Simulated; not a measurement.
# CaF2, PBE: a self-consistent calculation at fixed positions

Program: an electronic-structure code (development build), plane waves with its own PAW datasets. The cell is disordered. It was generated, and needn't be a real material.

## Input

Lengths are in Å, energies in eV and positions fractional. Keys for the starting density, mixing and convergence are left out.

```yaml
crystal:
  lattice:
    - [4.114267, -0.245806, 0.20586]
    - [0.306331, 3.115657, -1.003929]
    - [0.343785, -0.129576, 3.556625]
  atoms:
    - { symbol: Ca, position: [0.249248, 0.165445, 0.004661] }
    - { symbol: F, position: [0.591796, 0.485943, 0.546622] }
    - { symbol: F, position: [0.837287, 0.813762, 0.364976] }
kpoints:
  mp_grid: { grid: [5, 6, 5], shift: [0.5, 0.0, 0.0] }
magnetization:
  spin_polarized: false
scf:
  occupations: { method: fermi_dirac }
  lower_state_search: "off"
hamiltonian:
  pseudopotentials: { kind: paw }
  xc: pbe
basis:
  ecutwfc: 420
```

## Result

- Free energy: -3434.8040 eV per cell, -1144.9347 eV per atom (its zero depends on the PAW datasets)
- Energy extrapolated to zero smearing: -3434.8040 eV per cell
- Valence electrons: 24
- k-points at the start of the run: 76
- Spin: not polarised

Electrons near each atom are the smooth valence density's integral over a sphere (radii in Å: Ca 1.40, F 0.96). The spheres may overlap, only waves up to 11 Å⁻¹ are summed, and the values aren't ionic charges.

| Atom | Electrons |
|---|---|
| Ca 1 | 8.33 |
| F 2 | 6.72 |
| F 3 | 6.71 |

Long-wave Fourier components of the smooth valence density, as its integral over the cell times exp(-iG·r), in electrons:

| h k l | d, Å | Re | Im |
|---|---|---|---|
| 1 0 0 | 4.070 | -1.93 | 1.85 |
| 0 0 1 | 3.331 | -3.35 | -2.87 |
| 0 1 0 | 3.096 | -0.48 | -0.30 |
| 1 0 1 | 2.813 | 4.89 | -14.5 |
| 0 1 -1 | 2.781 | 2.66 | -4.05 |
| 1 1 0 | 2.558 | -2.60 | -0.64 |
| 1 0 -1 | 2.393 | 0.06 | -6.48 |
| 1 -1 0 | 2.380 | 12.3 | -5.91 |
| 1 -1 1 | 2.374 | -2.45 | -1.59 |
| 1 1 -1 | 2.225 | -9.02 | -5.79 |
| 2 0 0 | 2.035 | -3.77 | -0.06 |
| 0 1 1 | 1.962 | 7.15 | -7.35 |
| 2 0 1 | 1.879 | -0.28 | 2.73 |
| 1 1 1 | 1.877 | -1.82 | 0.59 |

This state isn't known to be the ground state.
